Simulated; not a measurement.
# Pr2Ti2S2O5, r2SCAN: a self-consistent calculation at fixed positions

Program: an electronic-structure code (development build), plane waves with its own PAW datasets. The cell is strained, with displaced atoms. It was generated, and needn't be a real material.

## Input

Lengths are in Å, energies in eV and positions fractional. Keys for the starting density, mixing and convergence are left out.

```yaml
crystal:
  lattice:
    - [0.009473, 3.965848, -0.029551]
    - [3.941819, 0.009473, 0.061728]
    - [1.791976, 2.075588, -11.945923]
  atoms:
    - { symbol: Pr, position: [0.365782, 0.34006, 0.324134] }
    - { symbol: Pr, position: [0.678079, 0.649827, 0.653235] }
    - { symbol: Ti, position: [0.061979, 0.00667, 0.857805] }
    - { symbol: Ti, position: [0.934029, 0.90731, 0.166574] }
    - { symbol: S, position: [0.180566, 0.235204, 0.590271] }
    - { symbol: S, position: [0.81427, 0.767923, 0.415735] }
    - { symbol: O, position: [0.613793, 0.072784, 0.795469] }
    - { symbol: O, position: [0.066553, 0.577037, 0.799586] }
    - { symbol: O, position: [0.413648, 0.914456, 0.195593] }
    - { symbol: O, position: [0.895219, 0.401518, 0.198443] }
    - { symbol: O, position: [0.959794, 0.985333, 0.00819] }
kpoints:
  mp_grid: { grid: [5, 5, 2], shift: [0.0, 0.5, 0.5] }
magnetization:
  spin_polarized: false
scf:
  occupations: { method: gaussian, width: 0.0283 }
  lower_state_search: standard
hamiltonian:
  pseudopotentials: { kind: paw }
  xc: r2scan
basis:
  ecutwfc: 500
```

## Result

- Free energy: -23577.6232 eV per cell, -2143.4203 eV per atom (its zero depends on the PAW datasets)
- Energy extrapolated to zero smearing: -23577.6156 eV per cell
- Valence electrons: 92
- k-points at the start of the run: 25
- Spin: not polarised

Electrons near each atom are the smooth valence density's integral over a sphere (radii in Å: Pr 1.40, Ti 1.40, S 1.32, O 0.95). The spheres may overlap, only waves up to 11 Å⁻¹ are summed, and the values aren't ionic charges.

| Atom | Electrons |
|---|---|
| Pr 1 | 10.35 |
| Pr 2 | 10.31 |
| Ti 3 | 11.34 |
| Ti 4 | 11.43 |
| S 5 | 5.43 |
| S 6 | 5.40 |
| O 7 | 5.65 |
| O 8 | 5.67 |
| O 9 | 5.73 |
| O 10 | 5.74 |
| O 11 | 5.72 |

Long-wave Fourier components of the smooth valence density, as its integral over the cell times exp(-iG·r), in electrons:

| h k l | d, Å | Re | Im |
|---|---|---|---|
| 0 0 1 | 11.957 | 4.01 | -1.85 |
| 0 0 2 | 5.978 | -24.8 | -1.64 |
| 0 0 3 | 3.986 | -12.3 | 5.35 |
| 1 0 1 | 3.921 | 13.1 | 2.05 |
| 0 1 0 | 3.908 | 13.1 | 4.24 |
| 1 0 0 | 3.903 | 15.7 | 4.52 |
| 0 1 1 | 3.869 | 14.7 | 1.94 |
| 0 1 -1 | 3.577 | 19.2 | 1.81 |
| 1 0 2 | 3.572 | 14.0 | 0.18 |
| 1 0 -1 | 3.530 | 16.4 | -1.80 |
| 0 1 2 | 3.490 | 10.9 | 2.25 |
| 0 1 -2 | 3.089 | -3.79 | -1.51 |
| 1 0 3 | 3.075 | -8.16 | 0.97 |
| 1 0 -2 | 3.030 | -5.15 | -0.56 |

This state isn't known to be the ground state.
